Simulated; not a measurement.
# As3Nb5Pd4, r2SCAN: a self-consistent calculation at fixed positions

Program: an electronic-structure code (development build), plane waves with its own PAW datasets. The cell is a crystal's, with a point defect. It was generated, and needn't be a real material.

## Input

Lengths are in Å, energies in eV and positions fractional. Keys for the starting density, mixing and convergence are left out.

```yaml
crystal:
  lattice:
    - [0.079891, 0.060372, 3.812173]
    - [5.160808, -5.057152, 1.933008]
    - [5.093743, 5.069977, -1.712633]
  atoms:
    - { symbol: As, position: [0.056593, 0.692498, 0.816513] }
    - { symbol: As, position: [0.768697, 0.187796, 0.692355] }
    - { symbol: As, position: [0.932836, 0.305663, 0.178829] }
    - { symbol: Nb, position: [0.379253, 0.925893, 0.69053] }
    - { symbol: Nb, position: [0.292504, 0.315096, 0.930554] }
    - { symbol: Nb, position: [0.639768, 0.06474, 0.309156] }
    - { symbol: Nb, position: [0.689183, 0.688199, 0.077867] }
    - { symbol: Pd, position: [0.110477, 0.295451, 0.517672] }
    - { symbol: Pd, position: [0.400581, 0.491264, 0.29667] }
    - { symbol: Pd, position: [0.898806, 0.702664, 0.479572] }
    - { symbol: Pd, position: [0.6109, 0.521214, 0.697996] }
    - { symbol: Nb, position: [0.00451, 0.996733, 0.999488] }
kpoints:
  mp_grid: { grid: [5, 3, 3], shift: [0.0, 0.0, 0.0] }
magnetization:
  spin_polarized: false
scf:
  occupations: { method: fermi_dirac }
  lower_state_search: "off"
hamiltonian:
  pseudopotentials: { kind: paw }
  xc: r2scan
basis:
  ecutwfc: 500
```

## Result

- Free energy: -65358.6516 eV per cell, -5446.5543 eV per atom (its zero depends on the PAW datasets)
- Energy extrapolated to zero smearing: -65358.5263 eV per cell
- Valence electrons: 182
- k-points at the start of the run: 23
- Spin: not polarised

Electrons near each atom are the smooth valence density's integral over a sphere (radii in Å: As 1.40, Nb 1.40, Pd 1.40). The spheres may overlap, only waves up to 11 Å⁻¹ are summed, and the values aren't ionic charges.

| Atom | Electrons |
|---|---|
| As 1 | 14.79 |
| As 2 | 14.80 |
| As 3 | 14.75 |
| Nb 4 | 11.30 |
| Nb 5 | 11.37 |
| Nb 6 | 11.15 |
| Nb 7 | 11.22 |
| Pd 8 | 17.72 |
| Pd 9 | 17.53 |
| Pd 10 | 17.45 |
| Pd 11 | 17.73 |
| Nb 12 | 11.50 |

Long-wave Fourier components of the smooth valence density, as its integral over the cell times exp(-iG·r), in electrons:

| h k l | d, Å | Re | Im |
|---|---|---|---|
| 0 0 1 | 7.229 | -12.8 | 12.1 |
| 0 1 0 | 7.218 | -23.6 | -10.6 |
| 0 1 1 | 5.124 | -0.38 | 7.96 |
| 0 1 -1 | 5.092 | 18.6 | -1.30 |
| 1 1 0 | 3.620 | 0.10 | 1.60 |
| 0 0 2 | 3.614 | -12.7 | -8.57 |
| 0 2 0 | 3.609 | -13.9 | -9.13 |
| 1 0 0 | 3.605 | 13.9 | 12.0 |
| 1 1 -1 | 3.530 | 5.71 | -9.11 |
| 1 0 -1 | 3.521 | -0.05 | -6.19 |
| 0 1 2 | 3.240 | -1.85 | 3.39 |
| 0 2 1 | 3.237 | 11.2 | -3.40 |
| 0 1 -2 | 3.224 | 19.9 | 7.24 |
| 0 2 -1 | 3.221 | -3.25 | 11.4 |

This state isn't known to be the ground state.
